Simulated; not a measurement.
# S15SeGe4Hg4Cu8, PBE: a self-consistent calculation at fixed positions

Program: an electronic-structure code (development build), plane waves with its own PAW datasets. The cell is a crystal's, with a point defect. It was generated, and needn't be a real material.

## Input

Lengths are in Å, energies in eV and positions fractional. Keys for the starting density, mixing and convergence are left out.

```yaml
crystal:
  lattice:
    - [-2.66947, 2.678599, 5.294717]
    - [8.581113, 2.631738, 5.617202]
    - [2.622609, 8.626796, -5.626725]
  atoms:
    - { symbol: S, position: [0.149551, 0.157817, 0.069278] }
    - { symbol: S, position: [0.680496, 0.694588, 0.088285] }
    - { symbol: S, position: [0.640129, 0.19301, 0.567954] }
    - { symbol: S, position: [0.089204, 0.720869, 0.591533] }
    - { symbol: S, position: [0.121044, 0.056239, 0.430362] }
    - { symbol: S, position: [0.594466, 0.541156, 0.433785] }
    - { symbol: S, position: [0.608704, 0.051225, 0.91418] }
    - { symbol: S, position: [0.135007, 0.584611, 0.931319] }
    - { symbol: S, position: [0.659202, 0.415034, 0.814836] }
    - { symbol: S, position: [0.1122, 0.920596, 0.808529] }
    - { symbol: S, position: [0.170727, 0.429129, 0.289784] }
    - { symbol: S, position: [0.615227, 0.930693, 0.293018] }
    - { symbol: S, position: [0.148523, 0.299784, 0.704944] }
    - { symbol: S, position: [0.684445, 0.821027, 0.675886] }
    - { symbol: S, position: [0.640914, 0.306346, 0.212641] }
    - { symbol: Se, position: [0.121681, 0.786576, 0.202884] }
    - { symbol: Ge, position: [0.037327, 0.243687, 0.272608] }
    - { symbol: Ge, position: [0.472991, 0.749933, 0.238039] }
    - { symbol: Ge, position: [0.497264, 0.249688, 0.733054] }
    - { symbol: Ge, position: [0.990984, 0.760376, 0.727213] }
    - { symbol: Hg, position: [0.01296, 0.995505, 0.015837] }
    - { symbol: Hg, position: [0.564004, 0.502107, 0.024225] }
    - { symbol: Hg, position: [0.457364, 0.007267, 0.474528] }
    - { symbol: Hg, position: [0.962893, 0.502015, 0.499118] }
    - { symbol: Cu, position: [0.995601, 0.09498, 0.634683] }
    - { symbol: Cu, position: [0.468082, 0.620477, 0.625581] }
    - { symbol: Cu, position: [0.474669, 0.133247, 0.123369] }
    - { symbol: Cu, position: [0.013509, 0.643966, 0.126531] }
    - { symbol: Cu, position: [0.007648, 0.375629, 0.8813] }
    - { symbol: Cu, position: [0.473049, 0.86956, 0.871139] }
    - { symbol: Cu, position: [0.508851, 0.358464, 0.376837] }
    - { symbol: Cu, position: [0.028299, 0.877967, 0.387894] }
kpoints:
  mp_grid: { grid: [3, 2, 2], shift: [0.0, 0.5, 0.5] }
magnetization:
  spin_polarized: false
scf:
  occupations: { method: fermi_dirac, width: 0.0301 }
  lower_state_search: "off"
hamiltonian:
  pseudopotentials: { kind: paw }
  xc: pbe
basis:
  ecutwfc: 420
```

## Result

- Free energy: -144432.1191 eV per cell, -4513.5037 eV per atom (its zero depends on the PAW datasets)
- Energy extrapolated to zero smearing: -144432.1189 eV per cell
- Valence electrons: 394
- k-points at the start of the run: 6
- Spin: not polarised

Electrons near each atom are the smooth valence density's integral over a sphere (radii in Å: S 1.32, Se 1.40, Ge 1.40, Hg 1.40, Cu 1.40). The spheres may overlap, only waves up to 11 Å⁻¹ are summed, and the values aren't ionic charges.

| Atom | Electrons |
|---|---|
| S 1 | 5.70 |
| S 2 | 5.52 |
| S 3 | 5.42 |
| S 4 | 6.07 |
| S 5 | 5.82 |
| S 6 | 5.40 |
| S 7 | 5.26 |
| S 8 | 5.24 |
| S 9 | 5.34 |
| S 10 | 5.50 |
| S 11 | 5.37 |
| S 12 | 5.32 |
| S 13 | 5.34 |
| S 14 | 5.67 |
| S 15 | 5.36 |
| Se 16 | 15.70 |
| Ge 17 | 12.83 |
| Ge 18 | 13.03 |
| Ge 19 | 13.08 |
| Ge 20 | 14.46 |
| Hg 21 | 18.82 |
| Hg 22 | 18.55 |
| Hg 23 | 18.87 |
| Hg 24 | 18.56 |
| Cu 25 | 18.46 |
| Cu 26 | 18.17 |
| Cu 27 | 18.62 |
| Cu 28 | 19.27 |
| Cu 29 | 18.45 |
| Cu 30 | 18.41 |
| Cu 31 | 18.99 |
| Cu 32 | 18.59 |

Long-wave Fourier components of the smooth valence density, as its integral over the cell times exp(-iG·r), in electrons:

| h k l | d, Å | Re | Im |
|---|---|---|---|
| 0 0 1 | 10.271 | -1.48 | -15.5 |
| 0 1 0 | 10.225 | 10.2 | 12.8 |
| 0 1 1 | 7.941 | 4.18 | 5.61 |
| 0 1 -1 | 6.707 | -8.04 | 6.59 |
| 1 0 0 | 6.204 | 10.5 | -18.1 |
| 1 1 0 | 5.951 | 17.4 | -1.21 |
| 1 0 -1 | 5.946 | 14.6 | -0.76 |
| 1 1 -1 | 5.445 | -25.7 | -1.77 |
| 0 0 2 | 5.136 | 4.48 | -13.1 |
| 0 2 0 | 5.112 | 5.14 | 7.02 |
| 0 1 2 | 4.932 | 15.3 | -3.39 |
| 0 2 1 | 4.917 | -6.42 | 8.76 |
| 1 1 1 | 4.897 | 9.02 | -9.50 |
| 1 -1 -1 | 4.882 | 26.2 | -0.21 |

This state isn't known to be the ground state.
